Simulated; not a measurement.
# Mo2Te4, HSE06: a self-consistent calculation at fixed positions

Program: an electronic-structure code (development build), plane waves with its own PAW datasets. The cell is strained, with displaced atoms. It was generated, and needn't be a real material.

## Input

Lengths are in Å, energies in eV and positions fractional. Keys for the starting density, mixing and convergence are left out.

```yaml
crystal:
  lattice:
    - [1.763991, 2.911138, 0.068782]
    - [-1.752308, 2.904393, 0.086783]
    - [-0.07143, 0.356404, 14.132415]
  atoms:
    - { symbol: Mo, position: [0.304982, 0.353475, 0.255884], spin: 2.0 }
    - { symbol: Mo, position: [0.668061, 0.713606, 0.750657], spin: 2.0 }
    - { symbol: Te, position: [0.337063, 0.317502, 0.629773], spin: 0.0 }
    - { symbol: Te, position: [0.665258, 0.646677, 0.124248], spin: 0.0 }
    - { symbol: Te, position: [0.328802, 0.347631, 0.879988], spin: 0.0 }
    - { symbol: Te, position: [0.661072, 0.63658, 0.384735], spin: 0.0 }
kpoints:
  mp_grid: { grid: [4, 4, 1], shift: [0, 0, 0] }
magnetization:
  spin_polarized: true
scf:
  occupations: { method: gaussian, width: 0.0551 }
hamiltonian:
  pseudopotentials: { kind: paw }
  xc: hse06
basis:
  ecutwfc: 420
```

## Result

The hybrid ran on the mesh above. Its free energy and density were then corrected to a 6×6×2 mesh, by adding the change that a PBE run showed between the two meshes.

- Free energy: -37854.3467 eV per cell, -6309.0578 eV per atom (its zero depends on the PAW datasets)
- Valence electrons: 92
- k-points at the start of the run: 10
- Spin: collinear, with every site's spin moment under 0.01 μB

Electrons near each atom are the smooth valence density's integral over a sphere (radii in Å: Mo 1.40, Te 1.40). The spheres may overlap, only waves up to 11 Å⁻¹ are summed, and the values aren't ionic charges.

| Atom | Electrons |
|---|---|
| Mo 1 | 12.72 |
| Mo 2 | 12.87 |
| Te 3 | 14.36 |
| Te 4 | 14.24 |
| Te 5 | 14.25 |
| Te 6 | 14.25 |

Long-wave Fourier components of the smooth valence density, as its integral over the cell times exp(-iG·r), in electrons:

| h k l | d, Å | Re | Im |
|---|---|---|---|
| 0 0 1 | 14.117 | -0.37 | 0.72 |
| 0 0 2 | 7.059 | -22.9 | 0.91 |
| 0 0 3 | 4.706 | 1.05 | -1.70 |
| 0 0 4 | 3.529 | -24.2 | 3.51 |
| 1 0 0 | 3.014 | -25.7 | -0.77 |
| 0 1 0 | 3.002 | -27.6 | -0.25 |
| 1 0 1 | 2.958 | 8.96 | -1.60 |
| 0 1 1 | 2.958 | 7.22 | 4.91 |
| 1 0 -1 | 2.937 | -7.88 | 0.72 |
| 0 1 -1 | 2.916 | -8.22 | -3.82 |
| 1 1 0 | 2.905 | -24.9 | -0.26 |
| 1 1 1 | 2.875 | -11.2 | -2.69 |
| 0 0 5 | 2.824 | -1.64 | -1.99 |
| 1 1 -1 | 2.817 | 11.5 | 4.71 |

This state isn't known to be the ground state.
